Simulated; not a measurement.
# F6KTl2Mo, PBE with spin-orbit coupling: a self-consistent calculation at fixed positions

Program: an electronic-structure code (development build), plane waves with its own PAW datasets. The cell is strained, with displaced atoms. It was generated, and needn't be a real material.

## Input

Lengths are in Å, energies in eV and positions fractional. Keys for the starting density, mixing and convergence are left out.

```yaml
crystal:
  lattice:
    - [-0.000142, 4.561518, 4.502364]
    - [4.51486, 0.018343, 4.483879]
    - [4.544995, 4.573168, -0.011792]
  atoms:
    - { symbol: F, position: [0.776016, 0.224823, 0.234342] }
    - { symbol: F, position: [0.221658, 0.779495, 0.233604] }
    - { symbol: F, position: [0.195602, 0.799956, 0.806199] }
    - { symbol: F, position: [0.772868, 0.255013, 0.762001] }
    - { symbol: F, position: [0.21711, 0.248994, 0.739023] }
    - { symbol: F, position: [0.773148, 0.783705, 0.218482] }
    - { symbol: K, position: [0.478071, 0.503041, 0.512215] }
    - { symbol: Tl, position: [0.271384, 0.279605, 0.239745] }
    - { symbol: Tl, position: [0.726031, 0.769473, 0.736183] }
    - { symbol: Mo, position: [0.026211, 0.980393, 0.00563] }
kpoints:
  mp_grid: { grid: [4, 4, 4], shift: [0.5, 0.5, 0.0] }
magnetization:
  noncollinear: true
  spin_orbit: true
scf:
  occupations: { method: gaussian, width: 0.0666 }
hamiltonian:
  pseudopotentials: { kind: paw_fr }
  xc: pbe
basis:
  ecutwfc: 420
```

## Result

- Free energy: -34307.3452 eV per cell, -3430.7345 eV per atom (its zero depends on the PAW datasets)
- Energy extrapolated to zero smearing: -34307.3216 eV per cell
- Valence electrons: 91
- k-points at the start of the run: 32
- Spin: spinor wavefunctions, with every site's spin moment under 0.01 μB

Electrons near each atom are the smooth valence density's integral over a sphere (radii in Å: F 0.96, K 1.40, Tl 1.40, Mo 1.40). The spheres may overlap, only waves up to 11 Å⁻¹ are summed, and the values aren't ionic charges.

| Atom | Electrons |
|---|---|
| F 1 | 6.67 |
| F 2 | 6.73 |
| F 3 | 6.85 |
| F 4 | 6.65 |
| F 5 | 6.70 |
| F 6 | 6.69 |
| K 7 | 7.95 |
| Tl 8 | 11.10 |
| Tl 9 | 11.10 |
| Mo 10 | 13.34 |

Long-wave Fourier components of the smooth valence density, as its integral over the cell times exp(-iG·r), in electrons:

| h k l | d, Å | Re | Im |
|---|---|---|---|
| 0 0 1 | 5.250 | 8.55 | -0.13 |
| 1 0 0 | 5.232 | 8.52 | -2.23 |
| 1 1 1 | 5.232 | 15.4 | -1.78 |
| 0 1 0 | 5.204 | 8.56 | 0.91 |
| 1 0 1 | 4.558 | 10.9 | -2.02 |
| 0 1 1 | 4.530 | 12.4 | 3.23 |
| 1 1 0 | 4.499 | 11.5 | 2.91 |
| 1 1 2 | 3.224 | 18.2 | 4.34 |
| 2 1 1 | 3.204 | 17.1 | -2.46 |
| 1 0 -1 | 3.203 | 18.4 | -1.86 |
| 1 -1 0 | 3.203 | 17.9 | -0.62 |
| 0 1 -1 | 3.200 | 17.0 | 2.79 |
| 1 2 1 | 3.181 | 17.7 | -2.40 |
| 1 0 2 | 2.749 | 2.24 | -1.97 |

A later search on this cell and these settings reached a state 108 meV per atom lower, so the state above isn't the ground state.
